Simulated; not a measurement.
# LiSb2Pd, a composed functional: a self-consistent calculation at fixed positions

Program: an electronic-structure code (development build), plane waves with its own PAW datasets. The cell is a known structure type with other elements put in, then strained and with its atoms displaced. It was generated, and needn't be a real material.

## Input

Lengths are in Å, energies in eV and positions fractional. Keys for the starting density, mixing and convergence are left out.

```yaml
crystal:
  lattice:
    - [-0.064221, 3.358427, 3.199194]
    - [3.433663, -0.294903, 3.429876]
    - [3.215763, 3.37121, -0.077004]
  atoms:
    - { symbol: Li, position: [0.986271, 0.044328, 0.970761] }
    - { symbol: Sb, position: [0.231627, 0.221995, 0.292323] }
    - { symbol: Sb, position: [0.751259, 0.751691, 0.780021] }
    - { symbol: Pd, position: [0.521487, 0.463504, 0.50737] }
kpoints:
  mp_grid: { grid: [5, 4, 5], shift: [0.5, 0.0, 0.5] }
magnetization:
  spin_polarized: false
scf:
  occupations: { method: fermi_dirac, width: 0.04 }
  lower_state_search: "off"
hamiltonian:
  pseudopotentials: { kind: paw }
  xc: { exchange: r2scan, correlation: pbesol }
basis:
  ecutwfc: 500
```

## Result

- Free energy: -20217.0748 eV per cell, -5054.2687 eV per atom (its zero depends on the PAW datasets)
- Energy extrapolated to zero smearing: -20217.0719 eV per cell
- Valence electrons: 51
- k-points at the start of the run: 51
- Spin: not polarised

Electrons near each atom are the smooth valence density's integral over a sphere (radii in Å: Li 1.40, Sb 1.40, Pd 1.40). The spheres may overlap, only waves up to 11 Å⁻¹ are summed, and the values aren't ionic charges.

| Atom | Electrons |
|---|---|
| Li 1 | 2.78 |
| Sb 2 | 13.11 |
| Sb 3 | 13.07 |
| Pd 4 | 17.28 |

Long-wave Fourier components of the smooth valence density, as its integral over the cell times exp(-iG·r), in electrons:

| h k l | d, Å | Re | Im |
|---|---|---|---|
| 0 1 0 | 4.214 | -9.79 | -3.71 |
| 0 0 1 | 3.873 | -12.5 | 1.23 |
| 1 0 0 | 3.853 | -10.3 | 2.10 |
| 1 1 1 | 3.766 | -14.0 | -0.43 |
| 1 0 1 | 3.493 | -4.89 | 1.65 |
| 0 1 1 | 3.346 | -4.72 | 4.93 |
| 1 1 0 | 3.341 | -4.40 | -1.80 |
| 0 1 -1 | 2.526 | 25.4 | 6.52 |
| 1 -1 0 | 2.518 | 26.0 | -3.42 |
| 1 2 1 | 2.414 | 24.8 | 2.06 |
| 1 1 2 | 2.326 | 23.7 | -3.97 |
| 1 0 -1 | 2.318 | 23.8 | 2.80 |
| 2 1 1 | 2.316 | 24.1 | -1.16 |
| 1 -1 1 | 2.203 | -7.36 | 4.46 |

This state isn't known to be the ground state.
